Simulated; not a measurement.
# Lu2Si4N4, PBE: a self-consistent calculation at fixed positions

Program: an electronic-structure code (development build), plane waves with its own PAW datasets. The cell is a known structure type with other elements put in, at an estimated volume. It was generated, and needn't be a real material.

## Input

Lengths are in Å, energies in eV and positions fractional. Keys for the starting density, mixing and convergence are left out.

```yaml
crystal:
  lattice:
    - [5.873677, 0.0, 0.0]
    - [0.0, 5.873677, 0.0]
    - [0.0, 0.0, 3.804997]
  atoms:
    - { symbol: Lu, position: [0.0, 0.0, 0.0] }
    - { symbol: Lu, position: [0.5, 0.5, 0.0] }
    - { symbol: Si, position: [0.3629, 0.8629, 0.5] }
    - { symbol: Si, position: [0.1371, 0.3629, 0.5] }
    - { symbol: Si, position: [0.6371, 0.1371, 0.5] }
    - { symbol: Si, position: [0.8629, 0.6371, 0.5] }
    - { symbol: "N", position: [0.1618, 0.6618, 0.5] }
    - { symbol: "N", position: [0.3382, 0.1618, 0.5] }
    - { symbol: "N", position: [0.8382, 0.3382, 0.5] }
    - { symbol: "N", position: [0.6618, 0.8382, 0.5] }
kpoints:
  mp_grid: { grid: [3, 3, 5], shift: [0.5, 0.5, 0.0] }
magnetization:
  spin_polarized: false
scf:
  occupations: { method: fermi_dirac }
  lower_state_search: "off"
hamiltonian:
  pseudopotentials: { kind: paw }
  xc: pbe
basis:
  ecutwfc: 420
```

## Result

- Free energy: -33539.4070 eV per cell, -3353.9407 eV per atom (its zero depends on the PAW datasets)
- Energy extrapolated to zero smearing: -33539.3371 eV per cell
- Valence electrons: 86
- k-points at the start of the run: 9
- Spin: not polarised

Electrons near each atom are the smooth valence density's integral over a sphere (radii in Å: Lu 1.40, Si 1.40, N 1.02). The spheres may overlap, only waves up to 11 Å⁻¹ are summed, and the values aren't ionic charges.

| Atom | Electrons |
|---|---|
| Lu 1 | 22.94 |
| Lu 2 | 22.94 |
| Si 3 | 5.36 |
| Si 4 | 5.36 |
| Si 5 | 5.36 |
| Si 6 | 5.36 |
| N 7 | 5.28 |
| N 8 | 5.28 |
| N 9 | 5.28 |
| N 10 | 5.28 |

Long-wave Fourier components of the smooth valence density, as its integral over the cell times exp(-iG·r), in electrons:

| h k l | d, Å | Re | Im |
|---|---|---|---|
| 1 1 0 | 4.153 | 32.1 | 0.00 |
| 1 -1 0 | 4.153 | 32.1 | 0.00 |
| 0 0 1 | 3.805 | 16.4 | 0.00 |
| 0 2 0 | 2.937 | 27.3 | 0.00 |
| 2 0 0 | 2.937 | 27.3 | 0.00 |
| 1 1 1 | 2.806 | 37.7 | 0.00 |
| 1 1 -1 | 2.806 | 37.7 | 0.00 |
| 1 -1 1 | 2.806 | 37.7 | 0.00 |
| 1 -1 -1 | 2.806 | 37.7 | 0.00 |
| 1 2 0 | 2.627 | -7.02 | 0.00 |
| 1 -2 0 | 2.627 | 7.02 | 0.00 |
| 2 1 0 | 2.627 | 7.02 | 0.00 |
| 2 -1 0 | 2.627 | -7.02 | 0.00 |
| 0 2 1 | 2.325 | 33.7 | 0.00 |

This state isn't known to be the ground state.
